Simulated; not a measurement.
# GeAg2S4Ba, a composed functional: a self-consistent calculation at fixed positions

Program: an electronic-structure code (development build), plane waves with its own PAW datasets. The cell is strained, with displaced atoms. It was generated, and needn't be a real material.

## Input

Lengths are in Å, energies in eV and positions fractional. Keys for the starting density, mixing and convergence are left out.

```yaml
crystal:
  lattice:
    - [-3.346767, 3.410381, 3.985421]
    - [3.489285, -3.498123, 4.181531]
    - [3.420554, 3.57191, -4.06015]
  atoms:
    - { symbol: Ge, position: [0.511377, 0.491841, 0.009708] }
    - { symbol: Ag, position: [0.755802, 0.268804, 0.537923] }
    - { symbol: Ag, position: [0.265689, 0.730417, 0.553886] }
    - { symbol: S, position: [0.531256, 0.518787, 0.370507] }
    - { symbol: S, position: [0.427816, 0.855703, 0.009389] }
    - { symbol: S, position: [0.142519, 0.150548, 0.606951] }
    - { symbol: S, position: [0.845776, 0.470184, 0.990949] }
    - { symbol: Ba, position: [0.97951, 0.017265, 0.012525] }
kpoints:
  mp_grid: { grid: [4, 4, 4], shift: [0.5, 0.5, 0.5] }
magnetization:
  spin_polarized: false
scf:
  occupations: { method: gaussian, width: 0.0163 }
  lower_state_search: "off"
hamiltonian:
  pseudopotentials: { kind: paw }
  xc: { exchange: r2scan, correlation: pbe }
basis:
  ecutwfc: 500
```

## Result

- Free energy: -29103.8295 eV per cell, -3637.9787 eV per atom (its zero depends on the PAW datasets)
- Energy extrapolated to zero smearing: -29103.8295 eV per cell
- Valence electrons: 86
- k-points at the start of the run: 32
- Spin: not polarised

Electrons near each atom are the smooth valence density's integral over a sphere (radii in Å: Ge 1.40, Ag 1.40, S 1.32, Ba 1.40). The spheres may overlap, only waves up to 11 Å⁻¹ are summed, and the values aren't ionic charges.

| Atom | Electrons |
|---|---|
| Ge 1 | 13.13 |
| Ag 2 | 18.05 |
| Ag 3 | 18.00 |
| S 4 | 5.43 |
| S 5 | 5.36 |
| S 6 | 5.32 |
| S 7 | 5.50 |
| Ba 8 | 7.31 |

Long-wave Fourier components of the smooth valence density, as the integral over the cell of the density times exp(-iG·r), in electrons:

| h k l | d, Å | Re | Im |
|---|---|---|---|
| 0 1 0 | 5.366 | -12.9 | -1.79 |
| 0 1 -1 | 5.363 | -3.60 | 0.86 |
| 1 0 0 | 5.248 | -9.61 | 0.78 |
| 1 0 -1 | 5.182 | -9.42 | -0.20 |
| 0 0 1 | 4.963 | -10.5 | 7.49 |
| 1 -1 0 | 4.856 | -12.3 | 0.92 |
| 1 1 -1 | 4.081 | -18.3 | -5.83 |
| 1 -1 1 | 3.490 | 29.6 | -11.9 |
| 1 -1 -1 | 3.453 | 31.2 | 6.16 |
| 0 2 -1 | 3.188 | 37.1 | 17.4 |
| 1 1 0 | 3.167 | 39.9 | -11.0 |
| 1 1 -2 | 3.137 | 35.4 | 4.89 |
| 2 0 -1 | 3.064 | 36.9 | 14.2 |
| 0 1 1 | 2.938 | -3.24 | 4.55 |

This state isn't known to be the ground state.
